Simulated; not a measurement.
# Cs2Au2, LDA: a self-consistent calculation at fixed positions

Program: an electronic-structure code (development build), plane waves with its own PAW datasets. The cell is strained, with displaced atoms. It was generated, and needn't be a real material.

## Input

Lengths are in Å, energies in eV and positions fractional. Keys for the starting density, mixing and convergence are left out.

```yaml
crystal:
  lattice:
    - [4.303931, -3.6e-05, -4.297965]
    - [0.001567, 4.307517, 0.001603]
    - [4.302112, 0.003169, 4.296146]
  atoms:
    - { symbol: Cs, position: [0.985314, 0.493891, 0.500303] }
    - { symbol: Cs, position: [0.506062, 0.507309, 0.995156] }
    - { symbol: Au, position: [0.009495, 0.015044, 0.045857] }
    - { symbol: Au, position: [0.513151, 0.990354, 0.455784] }
kpoints:
  mp_grid: { grid: [3, 4, 3], shift: [0.5, 0.0, 0.5] }
magnetization:
  spin_polarized: false
scf:
  occupations: { method: fermi_dirac }
  lower_state_search: "off"
hamiltonian:
  pseudopotentials: { kind: paw }
  xc: lda
basis:
  ecutwfc: 420
```

## Result

- Free energy: -36740.1137 eV per cell, -9185.0284 eV per atom (its zero depends on the PAW datasets)
- Energy extrapolated to zero smearing: -36740.1136 eV per cell
- Valence electrons: 56
- k-points at the start of the run: 19
- Spin: not polarised

Electrons near each atom are the smooth valence density's integral over a sphere (radii in Å: Cs 1.40, Au 1.40). The spheres may overlap, only waves up to 11 Å⁻¹ are summed, and the values aren't ionic charges.

| Atom | Electrons |
|---|---|
| Cs 1 | 6.67 |
| Cs 2 | 6.67 |
| Au 3 | 17.74 |
| Au 4 | 17.74 |

Long-wave Fourier components of the smooth valence density, as its integral over the cell times exp(-iG·r), in electrons:

| h k l | d, Å | Re | Im |
|---|---|---|---|
| 1 0 0 | 6.082 | 0.01 | 1.25 |
| 0 0 1 | 6.080 | -0.05 | -9.23 |
| 0 1 0 | 4.308 | 19.8 | -0.47 |
| 1 0 1 | 4.303 | 18.7 | -2.62 |
| 1 0 -1 | 4.297 | 18.6 | -2.02 |
| 0 1 1 | 3.517 | -0.21 | -9.22 |
| 1 -1 0 | 3.515 | 0.14 | 2.20 |
| 1 1 0 | 3.515 | -0.14 | -2.59 |
| 0 1 -1 | 3.513 | 0.07 | 5.89 |
| 1 1 1 | 3.045 | 28.4 | -1.86 |
| 1 -1 -1 | 3.043 | 28.3 | -0.99 |
| 1 -1 1 | 3.043 | 29.5 | -1.12 |
| 2 0 0 | 3.041 | 29.6 | -3.06 |
| 1 1 -1 | 3.041 | 29.2 | -1.88 |

This state isn't known to be the ground state.
